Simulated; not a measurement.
# Ce4Bi2O4, PBE: a self-consistent calculation at fixed positions

Program: an electronic-structure code (development build), plane waves with its own PAW datasets. The cell is disordered. It was generated, and needn't be a real material.

## Input

Lengths are in Å, energies in eV and positions fractional. Keys for the starting density, mixing and convergence are left out.

```yaml
crystal:
  lattice:
    - [6.034223, 0.666171, 0.016322]
    - [0.364663, 5.605943, -0.322299]
    - [0.976075, -0.258562, 7.174814]
  atoms:
    - { symbol: Ce, position: [0.042482, 0.009473, 0.593045] }
    - { symbol: Ce, position: [0.498126, 0.316279, 0.572787] }
    - { symbol: Ce, position: [0.461361, 0.726608, 0.238982] }
    - { symbol: Ce, position: [0.998366, 0.439355, 0.267902] }
    - { symbol: Bi, position: [0.80265, 0.530343, 0.858503] }
    - { symbol: Bi, position: [0.496936, 0.192116, 0.074308] }
    - { symbol: O, position: [0.473252, 0.849174, 0.643209] }
    - { symbol: O, position: [0.662666, 0.957431, 0.798005] }
    - { symbol: O, position: [0.364328, 0.515803, 0.923204] }
    - { symbol: O, position: [0.89581, 0.127083, 0.956818] }
kpoints:
  mp_grid: { grid: [3, 3, 3], shift: [0.0, 0.5, 0.0] }
magnetization:
  spin_polarized: false
scf:
  occupations: { method: fermi_dirac }
  lower_state_search: "off"
hamiltonian:
  pseudopotentials: { kind: paw }
  xc: pbe
basis:
  ecutwfc: 420
```

## Result

- Free energy: -53360.4731 eV per cell, -5336.0473 eV per atom (its zero depends on the PAW datasets)
- Energy extrapolated to zero smearing: -53359.9470 eV per cell
- Valence electrons: 102
- k-points at the start of the run: 14
- Spin: not polarised

Electrons near each atom are the smooth valence density's integral over a sphere (radii in Å: Ce 1.40, Bi 1.40, O 0.95). The spheres may overlap, only waves up to 11 Å⁻¹ are summed, and the values aren't ionic charges.

| Atom | Electrons |
|---|---|
| Ce 1 | 9.30 |
| Ce 2 | 9.29 |
| Ce 3 | 9.45 |
| Ce 4 | 9.34 |
| Bi 5 | 12.80 |
| Bi 6 | 12.91 |
| O 7 | 5.41 |
| O 8 | 5.48 |
| O 9 | 5.49 |
| O 10 | 5.47 |

Long-wave Fourier components of the smooth valence density, as its integral over the cell times exp(-iG·r), in electrons:

| h k l | d, Å | Re | Im |
|---|---|---|---|
| 0 0 1 | 7.139 | 11.2 | 8.49 |
| 1 0 0 | 5.911 | -16.1 | 9.83 |
| 0 1 0 | 5.508 | -4.86 | -9.55 |
| 1 0 1 | 4.931 | -16.9 | 11.2 |
| 0 1 -1 | 4.611 | -5.39 | -12.4 |
| 1 1 0 | 4.468 | -0.40 | -3.05 |
| 1 0 -1 | 4.250 | 6.52 | 8.23 |
| 0 1 1 | 4.147 | -9.57 | 0.32 |
| 1 1 1 | 3.830 | -4.62 | 8.83 |
| 1 1 -1 | 3.746 | -4.23 | 1.79 |
| 1 -1 0 | 3.700 | -3.73 | 0.27 |
| 0 0 2 | 3.569 | -0.22 | -3.32 |
| 1 -1 1 | 3.535 | -1.27 | 7.60 |
| 1 0 2 | 3.281 | -13.3 | 9.67 |

This state isn't known to be the ground state.
